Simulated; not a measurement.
# BrYO4Hg2, PBE: a self-consistent calculation at fixed positions

Program: an electronic-structure code (development build), plane waves with its own PAW datasets. The cell is a known structure type with other elements put in, then strained and with its atoms displaced. It was generated, and needn't be a real material.

## Input

Lengths are in Å, energies in eV and positions fractional. Keys for the starting density, mixing and convergence are left out.

```yaml
crystal:
  lattice:
    - [3.616024, 0.014199, -0.017633]
    - [0.014199, 3.698532, 0.020018]
    - [-0.041685, 0.047322, 8.567138]
  atoms:
    - { symbol: Br, position: [0.977097, 0.061007, 0.509336] }
    - { symbol: "Y", position: [0.991822, 0.037442, 0.997342] }
    - { symbol: O, position: [0.456928, 0.956333, 0.849099] }
    - { symbol: O, position: [0.067786, 0.492075, 0.840523] }
    - { symbol: O, position: [0.470558, 0.084755, 0.134937] }
    - { symbol: O, position: [0.037605, 0.567441, 0.177937] }
    - { symbol: Hg, position: [0.53419, 0.431898, 0.715222] }
    - { symbol: Hg, position: [0.528766, 0.440816, 0.255929] }
kpoints:
  mp_grid: { grid: [5, 5, 2], shift: [0.5, 0.5, 0.0] }
magnetization:
  spin_polarized: false
scf:
  occupations: { method: fermi_dirac }
  lower_state_search: "off"
hamiltonian:
  pseudopotentials: { kind: paw }
  xc: pbe
basis:
  ecutwfc: 420
```

## Result

- Free energy: -36521.6145 eV per cell, -4565.2018 eV per atom (its zero depends on the PAW datasets)
- Energy extrapolated to zero smearing: -36521.5375 eV per cell
- Valence electrons: 82
- k-points at the start of the run: 26
- Spin: not polarised

Electrons near each atom are the smooth valence density's integral over a sphere (radii in Å: Br 1.40, Y 1.40, O 0.95, Hg 1.40). The spheres may overlap, only waves up to 11 Å⁻¹ are summed, and the values aren't ionic charges.

| Atom | Electrons |
|---|---|
| Br 1 | 6.05 |
| Y 2 | 9.36 |
| O 3 | 5.67 |
| O 4 | 5.70 |
| O 5 | 6.02 |
| O 6 | 5.76 |
| Hg 7 | 18.76 |
| Hg 8 | 19.56 |

Long-wave Fourier components of the smooth valence density, as its integral over the cell times exp(-iG·r), in electrons:

| h k l | d, Å | Re | Im |
|---|---|---|---|
| 0 0 1 | 8.566 | 11.7 | 0.21 |
| 0 0 2 | 4.283 | -25.4 | -5.28 |
| 0 1 0 | 3.698 | -16.7 | -13.6 |
| 1 0 0 | 3.616 | -17.8 | 1.02 |
| 0 1 1 | 3.409 | 6.64 | 2.57 |
| 0 1 -1 | 3.382 | 7.06 | -0.14 |
| 1 0 -1 | 3.343 | 3.96 | -3.72 |
| 1 0 1 | 3.320 | 5.13 | -3.89 |
| 0 0 3 | 2.856 | -5.16 | 3.37 |
| 0 1 2 | 2.815 | 26.7 | 8.45 |
| 0 1 -2 | 2.784 | 33.3 | 2.36 |
| 1 0 -2 | 2.776 | 24.5 | -6.40 |
| 1 0 2 | 2.750 | 28.3 | 2.46 |
| 1 1 0 | 2.596 | 13.4 | 6.35 |

This state isn't known to be the ground state.
